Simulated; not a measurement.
# Er3Sn3Pt3, PBE: a self-consistent calculation at fixed positions

Program: an electronic-structure code (development build), plane waves with its own PAW datasets. The cell is a known structure type with other elements put in, at an estimated volume. It was generated, and needn't be a real material.

## Input

Lengths are in Å, energies in eV and positions fractional. Keys for the starting density, mixing and convergence are left out.

```yaml
crystal:
  lattice:
    - [7.4975008, 0.0, 0.0]
    - [-3.7487504, 6.49302687, 0.0]
    - [0.0, 0.0, 3.85681927]
  atoms:
    - { symbol: Er, position: [0.59458, 0.0, 0.5], spin: 3.0 }
    - { symbol: Er, position: [0.40542, 0.40542, 0.5], spin: 3.0 }
    - { symbol: Er, position: [0.0, 0.59458, 0.5], spin: 3.0 }
    - { symbol: Sn, position: [0.25803, 0.0, 0.0] }
    - { symbol: Sn, position: [0.74197, 0.74197, 0.0] }
    - { symbol: Sn, position: [0.0, 0.25803, 0.0] }
    - { symbol: Pt, position: [0.3333, 0.6667, 0.0] }
    - { symbol: Pt, position: [0.6667, 0.3333, 0.0] }
    - { symbol: Pt, position: [0.0, 0.0, 0.5] }
kpoints:
  mp_grid: { grid: [3, 3, 5], shift: [0.0, 0.0, 0.0] }
magnetization:
  spin_polarized: true
scf:
  occupations: { method: fermi_dirac }
hamiltonian:
  pseudopotentials: { kind: paw }
  xc: pbe
basis:
  ecutwfc: 420
```

## Result

- Free energy: -91912.4844 eV per cell, -10212.4983 eV per atom (its zero depends on the PAW datasets)
- Energy extrapolated to zero smearing: -91912.2640 eV per cell
- Valence electrons: 162
- k-points at the start of the run: 23 (the crystal's symmetry wasn't imposed)
- Spin: collinear
- Total spin moment of the cell: about 7.9 μB

Electrons near each atom are the smooth valence density's integral over a sphere (radii in Å: Er 1.40, Sn 1.40, Pt 1.40). The spheres may overlap, only waves up to 11 Å⁻¹ are summed, and the values aren't ionic charges. The spin moments are the program's own, from other spheres that don't overlap.

| Atom | Electrons | Spin moment, μB |
|---|---|---|
| Er 1 | 20.00 | 2.60 |
| Er 2 | 20.00 | 2.60 |
| Er 3 | 20.00 | 2.60 |
| Sn 4 | 12.43 | 0.00 |
| Sn 5 | 12.43 | 0.00 |
| Sn 6 | 12.43 | 0.00 |
| Pt 7 | 17.07 | 0.02 |
| Pt 8 | 17.07 | 0.02 |
| Pt 9 | 17.21 | 0.00 |

Long-wave Fourier components of the smooth valence density, as its integral over the cell times exp(-iG·r), in electrons:

| h k l | d, Å | Re | Im |
|---|---|---|---|
| 0 1 0 | 6.493 | -2.01 | 0.00 |
| 1 0 0 | 6.493 | -2.01 | 0.00 |
| 1 -1 0 | 6.493 | -2.03 | 0.00 |
| 0 0 1 | 3.857 | -7.21 | 0.00 |
| 1 1 0 | 3.749 | 7.19 | 13.5 |
| 1 -2 0 | 3.749 | 7.19 | 13.5 |
| 2 -1 0 | 3.749 | 7.19 | -13.5 |
| 0 1 1 | 3.316 | -5.72 | 0.00 |
| 0 1 -1 | 3.316 | -5.71 | 0.00 |
| 1 0 1 | 3.316 | -5.72 | 0.00 |
| 1 0 -1 | 3.316 | -5.71 | 0.00 |
| 1 -1 1 | 3.316 | -5.73 | 0.00 |
| 1 -1 -1 | 3.316 | -5.73 | 0.00 |
| 0 2 0 | 3.247 | 17.9 | 0.00 |

This state isn't known to be the ground state. An open f shell has many self-consistent states, and a run often ends in a higher one.
